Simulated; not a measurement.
# Bi3Y3Mg3C, a composed functional: a self-consistent calculation at fixed positions

Program: an electronic-structure code (development build), plane waves with its own PAW datasets. The cell is a crystal's, with a point defect. It was generated, and needn't be a real material.

## Input

Lengths are in Å, energies in eV and positions fractional. Keys for the starting density, mixing and convergence are left out.

```yaml
crystal:
  lattice:
    - [3.974613, 6.720162, -0.038669]
    - [-3.828282, 6.635677, -0.093288]
    - [0.033466, -0.046681, 4.740358]
  atoms:
    - { symbol: Bi, position: [0.314191, 0.34588, 0.519601] }
    - { symbol: Bi, position: [0.660656, 0.626277, 0.483607] }
    - { symbol: "Y", position: [0.559436, 0.429837, 0.975533] }
    - { symbol: "Y", position: [0.460246, 0.006381, 0.970272] }
    - { symbol: "Y", position: [0.017091, 0.564735, 0.94793] }
    - { symbol: Bi, position: [0.025384, 0.988441, 0.985885] }
    - { symbol: Mg, position: [0.27337, 0.682526, 0.421757] }
    - { symbol: Mg, position: [0.728691, 0.019487, 0.480803] }
    - { symbol: Mg, position: [0.008105, 0.25069, 0.476362] }
    - { symbol: C, position: [0.713097, 0.285258, 0.484985] }
kpoints:
  mp_grid: { grid: [3, 3, 4], shift: [0.0, 0.0, 0.0] }
magnetization:
  spin_polarized: false
scf:
  occupations: { method: tetrahedron }
  lower_state_search: "off"
hamiltonian:
  pseudopotentials: { kind: paw }
  xc: { exchange: r2scan, correlation: pbe }
basis:
  ecutwfc: 500
```

## Result

- Free energy: -54835.8354 eV per cell, -5483.5835 eV per atom (its zero depends on the PAW datasets)
- Valence electrons: 112
- k-points at the start of the run: 19
- Spin: not polarised

Electrons near each atom are the smooth valence density's integral over a sphere (radii in Å: Bi 1.40, Y 1.40, Mg 1.40, C 1.06). The spheres may overlap, only waves up to 11 Å⁻¹ are summed, and the values aren't ionic charges.

| Atom | Electrons |
|---|---|
| Bi 1 | 13.17 |
| Bi 2 | 13.03 |
| Y 3 | 8.90 |
| Y 4 | 8.76 |
| Y 5 | 8.82 |
| Bi 6 | 12.89 |
| Mg 7 | 9.09 |
| Mg 8 | 9.17 |
| Mg 9 | 9.07 |
| C 10 | 3.66 |

Long-wave Fourier components of the smooth valence density, as its integral over the cell times exp(-iG·r), in electrons:

| h k l | d, Å | Re | Im |
|---|---|---|---|
| 1 0 0 | 6.801 | -1.80 | 0.26 |
| 1 1 0 | 6.676 | 7.15 | 3.05 |
| 0 1 0 | 6.672 | -6.55 | -6.71 |
| 0 0 1 | 4.739 | -16.1 | -0.15 |
| 0 1 -1 | 3.905 | 10.0 | 6.82 |
| 2 1 0 | 3.903 | 15.0 | -2.46 |
| 1 1 -1 | 3.901 | 5.25 | 6.13 |
| 1 -1 0 | 3.900 | 10.1 | 7.16 |
| 1 0 1 | 3.893 | 7.61 | -3.82 |
| 1 0 -1 | 3.884 | 8.00 | -4.83 |
| 1 2 0 | 3.830 | 7.46 | 6.20 |
| 1 1 1 | 3.829 | 1.09 | -4.74 |
| 0 1 1 | 3.824 | 16.1 | 6.55 |
| 2 0 0 | 3.401 | 4.22 | -8.88 |

This state isn't known to be the ground state.
